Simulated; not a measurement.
# Cl4Ir, PBE0: a self-consistent calculation at fixed positions

Program: an electronic-structure code (development build), plane waves with its own PAW datasets. The cell is a known structure type with other elements put in, at an estimated volume. It was generated, and needn't be a real material.

## Input

Lengths are in Å, energies in eV and positions fractional. Keys for the starting density, mixing and convergence are left out.

```yaml
crystal:
  lattice:
    - [3.979074, 4.178304, 0.0]
    - [3.979074, -4.178304, 0.0]
    - [0.0, 0.0, -3.573087]
  atoms:
    - { symbol: Cl, position: [0.1894, 0.8106, 0.5] }
    - { symbol: Cl, position: [0.8106, 0.1894, 0.5] }
    - { symbol: Ir, position: [0.0, 0.0, 0.0], spin: 1.0 }
    - { symbol: Cl, position: [0.2852, 0.2852, 0.0] }
    - { symbol: Cl, position: [0.7148, 0.7148, 0.0] }
kpoints:
  mp_grid: { grid: [3, 3, 5], shift: [0, 0, 0] }
magnetization:
  spin_polarized: true
scf:
  occupations: { method: fermi_dirac }
hamiltonian:
  pseudopotentials: { kind: paw }
  xc: pbe0
basis:
  ecutwfc: 420
```

## Result

- Free energy: -16257.6474 eV per cell, -3251.5295 eV per atom (its zero depends on the PAW datasets)
- Energy extrapolated to zero smearing: -16257.6473 eV per cell
- Valence electrons: 45
- k-points at the start of the run: 12
- Spin: collinear
- Total spin moment of the cell: about 1.0 μB

Electrons near each atom are the smooth valence density's integral over a sphere (radii in Å: Cl 1.28, Ir 1.40). The spheres may overlap, only waves up to 11 Å⁻¹ are summed, and the values aren't ionic charges. The spin moments are the program's own, from other spheres that don't overlap.

| Atom | Electrons | Spin moment, μB |
|---|---|---|
| Cl 1 | 6.24 | 0.01 |
| Cl 2 | 6.24 | 0.01 |
| Ir 3 | 16.00 | 0.48 |
| Cl 4 | 6.24 | 0.14 |
| Cl 5 | 6.24 | 0.14 |

Long-wave Fourier components of the smooth valence density, as its integral over the cell times exp(-iG·r), in electrons:

| h k l | d, Å | Re | Im |
|---|---|---|---|
| 0 1 0 | 5.763 | 16.0 | 0.00 |
| 1 0 0 | 5.763 | 16.0 | 0.00 |
| 1 -1 0 | 4.178 | 15.2 | 0.00 |
| 1 1 0 | 3.979 | 12.6 | 0.00 |
| 0 0 1 | 3.573 | 11.4 | 0.00 |
| 0 1 1 | 3.037 | 5.80 | 0.00 |
| 0 1 -1 | 3.037 | 5.80 | 0.00 |
| 1 0 1 | 3.037 | 5.80 | 0.00 |
| 1 0 -1 | 3.037 | 5.80 | 0.00 |
| 0 2 0 | 2.881 | -1.11 | 0.00 |
| 2 0 0 | 2.881 | -1.11 | 0.00 |
| 1 -1 1 | 2.716 | 19.0 | 0.00 |
| 1 -1 -1 | 2.716 | 19.0 | 0.00 |
| 1 1 1 | 2.659 | -2.29 | 0.00 |

This state isn't known to be the ground state.
